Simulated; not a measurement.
# Tb4AgAu7, r2SCAN: a self-consistent calculation at fixed positions

Program: an electronic-structure code (development build), plane waves with its own PAW datasets. The cell is a crystal's, with a point defect. It was generated, and needn't be a real material.

## Input

Lengths are in Å, energies in eV and positions fractional. Keys for the starting density, mixing and convergence are left out.

```yaml
crystal:
  lattice:
    - [-1.681208, 5.334555, 4.399456]
    - [5.36605, -1.764814, 4.515907]
    - [1.820254, 1.903861, -4.49762]
  atoms:
    - { symbol: Tb, position: [0.015105, 0.017192, 0.021306], spin: 6.0 }
    - { symbol: Tb, position: [0.014794, 0.461579, 0.506815], spin: -6.0 }
    - { symbol: Tb, position: [0.498351, 0.990017, 0.478251], spin: -6.0 }
    - { symbol: Tb, position: [0.502535, 0.50053, 0.961733], spin: 6.0 }
    - { symbol: Ag, position: [0.176285, 0.175056, 0.652224] }
    - { symbol: Au, position: [0.184974, 0.707284, 0.18624] }
    - { symbol: Au, position: [0.660583, 0.170034, 0.20229] }
    - { symbol: Au, position: [0.676277, 0.665968, 0.691175] }
    - { symbol: Au, position: [0.343835, 0.357903, 0.330212] }
    - { symbol: Au, position: [0.306581, 0.848067, 0.842367] }
    - { symbol: Au, position: [0.827141, 0.303829, 0.791254] }
    - { symbol: Au, position: [0.826924, 0.80808, 0.315474] }
kpoints:
  mp_grid: { grid: [3, 3, 4], shift: [0.5, 0.5, 0.0] }
magnetization:
  spin_polarized: true
scf:
  occupations: { method: fermi_dirac, width: 0.0114 }
hamiltonian:
  pseudopotentials: { kind: paw }
  xc: r2scan
basis:
  ecutwfc: 500
```

## Result

- Free energy: -139582.9600 eV per cell, -11631.9133 eV per atom (its zero depends on the PAW datasets)
- Energy extrapolated to zero smearing: -139582.9590 eV per cell
- Valence electrons: 228
- k-points at the start of the run: 19
- Spin: collinear

Electrons near each atom are the smooth valence density's integral over a sphere (radii in Å: Tb 1.40, Ag 1.40, Au 1.40). The spheres may overlap, only waves up to 11 Å⁻¹ are summed, and the values aren't ionic charges. The spin moments are the program's own, from other spheres that don't overlap.

| Atom | Electrons | Spin moment, μB |
|---|---|---|
| Tb 1 | 16.93 | 6.00 |
| Tb 2 | 16.91 | -5.96 |
| Tb 3 | 16.94 | -5.99 |
| Tb 4 | 16.89 | 6.02 |
| Ag 5 | 18.36 | -0.01 |
| Au 6 | 18.06 | 0.01 |
| Au 7 | 18.04 | 0.01 |
| Au 8 | 17.99 | 0.00 |
| Au 9 | 18.05 | -0.01 |
| Au 10 | 18.06 | 0.01 |
| Au 11 | 18.07 | 0.01 |
| Au 12 | 17.97 | 0.00 |

Long-wave Fourier components of the smooth valence density, as its integral over the cell times exp(-iG·r), in electrons:

| h k l | d, Å | Re | Im |
|---|---|---|---|
| 0 1 0 | 6.679 | 2.90 | -3.39 |
| 1 0 0 | 6.644 | -1.91 | -4.42 |
| 1 -1 0 | 5.000 | 1.96 | -0.67 |
| 0 1 -1 | 4.666 | -0.93 | 16.4 |
| 1 0 -1 | 4.577 | 0.57 | -3.86 |
| 0 0 1 | 4.525 | -5.70 | -1.26 |
| 1 1 -1 | 4.476 | -1.23 | -1.79 |
| 1 1 0 | 4.466 | 5.72 | -6.79 |
| 1 -1 1 | 3.385 | 4.95 | -2.63 |
| 0 2 -1 | 3.373 | -1.88 | -8.60 |
| 0 2 0 | 3.340 | -10.9 | 6.29 |
| 1 -1 -1 | 3.326 | 6.85 | -10.5 |
| 2 0 0 | 3.322 | -10.1 | -5.47 |
| 2 0 -1 | 3.298 | -1.36 | 3.95 |

This state isn't known to be the ground state. An open f shell has many self-consistent states, and a run often ends in a higher one.
